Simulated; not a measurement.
# DyS2Rb, PBE with spin-orbit coupling: a self-consistent calculation at fixed positions

Program: an electronic-structure code (development build), plane waves with its own PAW datasets. The cell is strained, with displaced atoms. It was generated, and needn't be a real material.

## Input

Lengths are in Å, energies in eV and positions fractional. Keys for the starting density, mixing and convergence are left out.

```yaml
crystal:
  lattice:
    - [2.06273, 3.547792, -0.016666]
    - [-2.018263, 3.522119, -0.026117]
    - [0.002934, -2.403047, 7.637811]
  atoms:
    - { symbol: Dy, position: [0.494974, 0.505988, 0.503094], spin: 5, spin_axis: [0.00037, -0.30012, 0.9539] }
    - { symbol: S, position: [0.228602, 0.239569, 0.699486] }
    - { symbol: S, position: [0.76884, 0.771585, 0.308692] }
    - { symbol: Rb, position: [0.005376, 0.000133, 0.003459] }
kpoints:
  mp_grid: { grid: [5, 5, 3], shift: [0.5, 0.0, 0.5] }
magnetization:
  noncollinear: true
  spin_orbit: true
scf:
  occupations: { method: methfessel_paxton, width: 0.02 }
hamiltonian:
  pseudopotentials: { kind: paw_fr }
  xc: pbe
basis:
  ecutwfc: 420
```

## Result

- Free energy: -15696.5636 eV per cell, -3924.1409 eV per atom (its zero depends on the PAW datasets)
- Energy extrapolated to zero smearing: -15696.5636 eV per cell
- Valence electrons: 41
- k-points at the start of the run: 75
- Spin: spinor wavefunctions
- Total spin moment of the cell: about (-0.1, -1.7, 4.6) μB

Electrons near each atom are the smooth valence density's integral over a sphere (radii in Å: Dy 1.40, S 1.32, Rb 1.40). The spheres may overlap, only waves up to 11 Å⁻¹ are summed, and the values aren't ionic charges. The spin moments are the program's own, under a smooth weight round each atom that overlaps its neighbours', so an atom can show some of a neighbour's spin and they needn't add up to the total.

| Atom | Electrons | Spin moment (x, y, z), μB |
|---|---|---|
| Dy 1 | 17.69 | -0.07, -1.61, 4.28 |
| S 2 | 5.36 | 0.00, -0.01, 0.04 |
| S 3 | 5.37 | 0.00, -0.01, 0.04 |
| Rb 4 | 7.48 | 0.00, 0.00, 0.00 |

Long-wave Fourier components of the smooth valence density, as the integral over the cell of the density times exp(-iG·r), in electrons:

| h k l | d, Å | Re | Im |
|---|---|---|---|
| 0 0 1 | 7.623 | -14.1 | 0.28 |
| 0 0 2 | 3.812 | 14.0 | -0.49 |
| 1 0 0 | 3.510 | -7.93 | -0.60 |
| 1 1 -1 | 3.499 | -7.99 | -0.25 |
| 0 1 0 | 3.469 | -8.07 | 0.49 |
| 1 0 -1 | 3.395 | 12.0 | 0.42 |
| 0 1 -1 | 3.369 | 12.0 | -0.09 |
| 1 1 0 | 3.365 | 12.0 | -0.08 |
| 1 1 -2 | 3.023 | 21.7 | 0.57 |
| 1 0 1 | 3.015 | 21.6 | -0.17 |
| 0 1 1 | 2.981 | 21.4 | -1.10 |
| 1 0 -2 | 2.809 | -5.58 | -0.66 |
| 0 1 -2 | 2.801 | -5.52 | 0.19 |
| 1 1 1 | 2.780 | -5.60 | -0.04 |

This state isn't known to be the ground state. An open f shell has many self-consistent states, and a run often ends in a higher one.
